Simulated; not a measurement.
# Ge2Nb6, a composed functional: a self-consistent calculation at fixed positions

Program: an electronic-structure code (development build), plane waves with its own PAW datasets. The cell is disordered. It was generated, and needn't be a real material.

## Input

Lengths are in Å, energies in eV and positions fractional. Keys for the starting density, mixing and convergence are left out.

```yaml
crystal:
  lattice:
    - [5.159865, -0.368322, 0.689993]
    - [0.480333, 5.577775, -0.780474]
    - [0.300703, 0.064267, 5.31872]
  atoms:
    - { symbol: Ge, position: [0.048918, 0.199756, 0.78412] }
    - { symbol: Ge, position: [0.534729, 0.100983, 0.12037] }
    - { symbol: Nb, position: [0.892747, 0.374908, 0.256212] }
    - { symbol: Nb, position: [0.105443, 0.935202, 0.348838] }
    - { symbol: Nb, position: [0.881938, 0.755761, 0.921065] }
    - { symbol: Nb, position: [0.402733, 0.533278, 0.082267] }
    - { symbol: Nb, position: [0.549143, 0.182217, 0.653189] }
    - { symbol: Nb, position: [0.510327, 0.679998, 0.584371] }
kpoints:
  mp_grid: { grid: [4, 3, 4], shift: [0.5, 0.0, 0.5] }
magnetization:
  spin_polarized: false
scf:
  occupations: { method: fermi_dirac }
  lower_state_search: "off"
hamiltonian:
  pseudopotentials: { kind: paw }
  xc:
    exchange: { pbe: { weight: 1.0, kappa: 0.486, mu: 0.2358 } }
    correlation: pbe
basis:
  ecutwfc: 420
```

## Result

- Free energy: -35907.6613 eV per cell, -4488.4577 eV per atom (its zero depends on the PAW datasets)
- Energy extrapolated to zero smearing: -35907.5197 eV per cell
- Valence electrons: 106
- k-points at the start of the run: 24
- Spin: not polarised

Electrons near each atom are the smooth valence density's integral over a sphere (radii in Å: Ge 1.40, Nb 1.40). The spheres may overlap, only waves up to 11 Å⁻¹ are summed, and the values aren't ionic charges.

| Atom | Electrons |
|---|---|
| Ge 1 | 13.20 |
| Ge 2 | 13.39 |
| Nb 3 | 11.51 |
| Nb 4 | 11.40 |
| Nb 5 | 11.31 |
| Nb 6 | 11.54 |
| Nb 7 | 11.49 |
| Nb 8 | 11.33 |

Long-wave Fourier components of the smooth valence density, as the integral over the cell of the density times exp(-iG·r), in electrons:

| h k l | d, Å | Re | Im |
|---|---|---|---|
| 0 1 0 | 5.610 | 5.90 | -9.65 |
| 0 0 1 | 5.194 | 8.27 | -1.68 |
| 1 0 0 | 5.126 | -5.03 | 3.88 |
| 0 1 -1 | 4.068 | -5.10 | -4.20 |
| 1 0 1 | 4.048 | 0.07 | 3.31 |
| 1 1 0 | 3.821 | 4.68 | -2.99 |
| 1 -1 0 | 3.748 | 2.19 | -0.82 |
| 0 1 1 | 3.598 | -1.03 | 0.22 |
| 1 -1 1 | 3.416 | -7.49 | 15.0 |
| 1 0 -1 | 3.348 | 2.41 | 0.86 |
| 1 1 1 | 3.164 | -6.29 | 8.50 |
| 1 1 -1 | 2.998 | -11.4 | 17.6 |
| 0 2 0 | 2.805 | -9.04 | -15.3 |
| 1 -1 -1 | 2.765 | 9.03 | -12.9 |

This state isn't known to be the ground state.
